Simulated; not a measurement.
# Sr3V2O8, a composed functional: a self-consistent calculation at fixed positions

Program: an electronic-structure code (development build), plane waves with its own PAW datasets. The cell is strained, with displaced atoms. It was generated, and needn't be a real material.

## Input

Lengths are in Å, energies in eV and positions fractional. Keys for the starting density, mixing and convergence are left out.

```yaml
crystal:
  lattice:
    - [2.90130816, 1.70601078, 6.89866111]
    - [-2.85575363, 1.6751279, 6.88703039]
    - [-0.00396811, -3.30194624, 6.87366482]
  atoms:
    - { symbol: Sr, position: [0.00779818, 0.00345698, 0.97971132] }
    - { symbol: Sr, position: [0.79410323, 0.80501525, 0.79409264] }
    - { symbol: Sr, position: [0.20670982, 0.22633615, 0.18758467] }
    - { symbol: V, position: [0.5924254, 0.60233827, 0.59807493] }
    - { symbol: V, position: [0.40136324, 0.40345191, 0.40433425] }
    - { symbol: O, position: [0.67535553, 0.68243261, 0.6741057] }
    - { symbol: O, position: [0.34333149, 0.32299264, 0.31984916] }
    - { symbol: O, position: [0.722002, 0.24461578, 0.74066025] }
    - { symbol: O, position: [0.72587865, 0.73487704, 0.23854687] }
    - { symbol: O, position: [0.24591932, 0.73021867, 0.73070103] }
    - { symbol: O, position: [0.26478824, 0.75885972, 0.26697988] }
    - { symbol: O, position: [0.75679669, 0.26015789, 0.27903153] }
    - { symbol: O, position: [0.27910841, 0.27597412, 0.73973622] }
kpoints:
  mp_grid: { grid: [4, 4, 4], shift: [0.0, 0.0, 0.5] }
magnetization:
  spin_polarized: false
scf:
  occupations: { method: fermi_dirac, width: 0.0824 }
  lower_state_search: "off"
hamiltonian:
  pseudopotentials: { kind: paw }
  xc: { exchange: { slater: 0.53, rpw86: 0.47 }, correlation: pbe }
basis:
  ecutwfc: 420
```

## Result

- Free energy: -20715.3331 eV per cell, -1593.4872 eV per atom (its zero depends on the PAW datasets)
- Energy extrapolated to zero smearing: -20715.3331 eV per cell
- Valence electrons: 104
- k-points at the start of the run: 32
- Spin: not polarised

Electrons near each atom are the smooth valence density's integral over a sphere (radii in Å: Sr 1.40, V 1.40, O 0.95). The spheres may overlap, only waves up to 11 Å⁻¹ are summed, and the values aren't ionic charges.

| Atom | Electrons |
|---|---|
| Sr 1 | 7.97 |
| Sr 2 | 7.96 |
| Sr 3 | 7.95 |
| V 4 | 14.94 |
| V 5 | 15.81 |
| O 6 | 5.71 |
| O 7 | 5.87 |
| O 8 | 5.66 |
| O 9 | 5.64 |
| O 10 | 5.69 |
| O 11 | 5.66 |
| O 12 | 5.65 |
| O 13 | 5.75 |

Long-wave Fourier components of the smooth valence density, as its integral over the cell times exp(-iG·r), in electrons:

| h k l | d, Å | Re | Im |
|---|---|---|---|
| 1 1 1 | 6.886 | 3.60 | 0.16 |
| 1 0 0 | 4.877 | -15.0 | -0.36 |
| 0 0 1 | 4.844 | -13.0 | 1.18 |
| 0 1 0 | 4.827 | -13.2 | -0.09 |
| 1 1 0 | 4.508 | 7.12 | 2.25 |
| 0 1 1 | 4.495 | 6.55 | 0.98 |
| 1 0 1 | 4.474 | 7.75 | 0.20 |
| 2 1 1 | 3.609 | -15.9 | -0.59 |
| 1 2 1 | 3.580 | -15.3 | -0.06 |
| 1 1 2 | 3.576 | -16.4 | 2.78 |
| 2 2 2 | 3.443 | -24.2 | -0.62 |
| 2 2 1 | 3.195 | 22.8 | -1.11 |
| 1 2 2 | 3.176 | 21.9 | -0.35 |
| 2 1 2 | 3.175 | 21.2 | 1.47 |

This state isn't known to be the ground state.
